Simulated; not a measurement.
# GeMn3, PBE with spin-orbit coupling: a self-consistent calculation at fixed positions

Program: an electronic-structure code (development build), plane waves with its own PAW datasets. The cell is strained, with displaced atoms. It was generated, and needn't be a real material.

## Input

Lengths are in Å, energies in eV and positions fractional. Keys for the starting density, mixing and convergence are left out.

```yaml
crystal:
  lattice:
    - [3.713094, 0.008064, 0.056074]
    - [0.008064, 3.714409, -0.035974]
    - [0.056074, -0.035974, 3.838403]
  atoms:
    - { symbol: Ge, position: [0.014184, 0.047679, 0.998641] }
    - { symbol: Mn, position: [0.977711, 0.529828, 0.532926], spin: 4.5, spin_axis: [0.01461, -0.00937, 0.99985] }
    - { symbol: Mn, position: [0.472508, 0.010673, 0.509886], spin: 4.5, spin_axis: [0.01461, -0.00937, 0.99985] }
    - { symbol: Mn, position: [0.562852, 0.451431, 0.012993], spin: 4.5, spin_axis: [0.01461, -0.00937, 0.99985] }
kpoints:
  mp_grid: { grid: [5, 5, 5], shift: [0.0, 0.5, 0.0] }
magnetization:
  noncollinear: true
  spin_orbit: true
scf:
  occupations: { method: fermi_dirac, width: 0.0427 }
hamiltonian:
  pseudopotentials: { kind: paw_fr }
  xc: pbe
basis:
  ecutwfc: 420
```

## Result

- Free energy: -15991.6693 eV per cell, -3997.9173 eV per atom (its zero depends on the PAW datasets)
- Energy extrapolated to zero smearing: -15991.6593 eV per cell
- Valence electrons: 59
- k-points at the start of the run: 125
- Spin: spinor wavefunctions
- Total spin moment of the cell: about (-0.4, 0.1, 0.2) μB

Electrons near each atom are the smooth valence density's integral over a sphere (radii in Å: Ge 1.40, Mn 1.40). The spheres may overlap, only waves up to 11 Å⁻¹ are summed, and the values aren't ionic charges. The spin moments are the program's own, under a smooth weight round each atom that overlaps its neighbours', so an atom can show some of a neighbour's spin and they needn't add up to the total.

| Atom | Electrons | Spin moment (x, y, z), μB |
|---|---|---|
| Ge 1 | 13.46 | -0.01, -0.01, -0.01 |
| Mn 2 | 14.70 | 2.31, 0.51, 0.61 |
| Mn 3 | 14.67 | -1.93, 0.96, 1.17 |
| Mn 4 | 14.84 | -0.72, -1.33, -1.61 |

Long-wave Fourier components of the smooth valence density, as the integral over the cell of the density times exp(-iG·r), in electrons:

| h k l | d, Å | Re | Im |
|---|---|---|---|
| 0 0 1 | 3.837 | -0.67 | 2.31 |
| 0 1 0 | 3.714 | -0.68 | -5.34 |
| 1 0 0 | 3.712 | -0.01 | 3.18 |
| 1 0 1 | 2.708 | 0.44 | 5.50 |
| 0 1 -1 | 2.694 | -0.28 | -6.21 |
| 0 1 1 | 2.643 | -1.35 | -7.19 |
| 1 1 0 | 2.632 | -1.16 | -4.82 |
| 1 0 -1 | 2.629 | 0.18 | 1.08 |
| 1 -1 0 | 2.619 | -2.25 | -9.65 |
| 1 -1 1 | 2.199 | 29.6 | -1.64 |
| 1 1 1 | 2.178 | 31.2 | -5.96 |
| 1 1 -1 | 2.163 | 31.1 | -0.43 |
| 1 -1 -1 | 2.129 | 28.3 | 3.33 |
| 0 0 2 | 1.918 | 27.7 | -4.78 |

This state isn't known to be the ground state.
